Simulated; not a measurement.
# Rh2Sn2, PBE: a self-consistent calculation at fixed positions

Program: an electronic-structure code (development build), plane waves with its own PAW datasets. The cell is strained, with displaced atoms. It was generated, and needn't be a real material.

## Input

Lengths are in Å, energies in eV and positions fractional. Keys for the starting density, mixing and convergence are left out.

```yaml
crystal:
  lattice:
    - [2.145752, 3.714976, -0.068979]
    - [-2.078261, 3.67601, -0.017832]
    - [-0.065466, -0.064152, 5.47538]
  atoms:
    - { symbol: Rh, position: [0.998489, 0.999911, 0.007433] }
    - { symbol: Rh, position: [0.011491, 0.993305, 0.49712] }
    - { symbol: Sn, position: [0.318677, 0.346034, 0.24868] }
    - { symbol: Sn, position: [0.675403, 0.680321, 0.753935] }
kpoints:
  mp_grid: { grid: [5, 5, 4], shift: [0.5, 0.0, 0.5] }
magnetization:
  spin_polarized: false
scf:
  occupations: { method: fermi_dirac }
  lower_state_search: "off"
hamiltonian:
  pseudopotentials: { kind: paw }
  xc: pbe
basis:
  ecutwfc: 420
```

## Result

- Free energy: -24855.5231 eV per cell, -6213.8808 eV per atom (its zero depends on the PAW datasets)
- Energy extrapolated to zero smearing: -24855.4743 eV per cell
- Valence electrons: 62
- k-points at the start of the run: 50
- Spin: not polarised

Electrons near each atom are the smooth valence density's integral over a sphere (radii in Å: Rh 1.40, Sn 1.40). The spheres may overlap, only waves up to 11 Å⁻¹ are summed, and the values aren't ionic charges.

| Atom | Electrons |
|---|---|
| Rh 1 | 16.26 |
| Rh 2 | 16.23 |
| Sn 3 | 12.24 |
| Sn 4 | 12.21 |

Long-wave Fourier components of the smooth valence density, as the integral over the cell of the density times exp(-iG·r), in electrons:

| h k l | d, Å | Re | Im |
|---|---|---|---|
| 0 0 1 | 5.473 | 0.37 | -0.95 |
| 1 0 0 | 3.695 | 16.6 | -0.95 |
| 1 1 0 | 3.694 | 14.2 | 0.45 |
| 0 1 0 | 3.638 | 15.3 | 1.32 |
| 1 0 -1 | 3.109 | 14.9 | 2.03 |
| 1 1 -1 | 3.095 | -13.8 | 1.94 |
| 0 1 1 | 3.042 | -14.3 | 0.14 |
| 1 1 1 | 3.030 | 13.3 | -1.22 |
| 1 0 1 | 3.017 | -14.7 | 0.04 |
| 0 1 -1 | 3.017 | 13.9 | -0.79 |
| 0 0 2 | 2.736 | 4.62 | -0.32 |
| 1 0 -2 | 2.234 | 21.1 | 0.14 |
| 1 1 -2 | 2.224 | 21.9 | -0.01 |
| 0 1 2 | 2.196 | 20.7 | -0.65 |

This state isn't known to be the ground state.
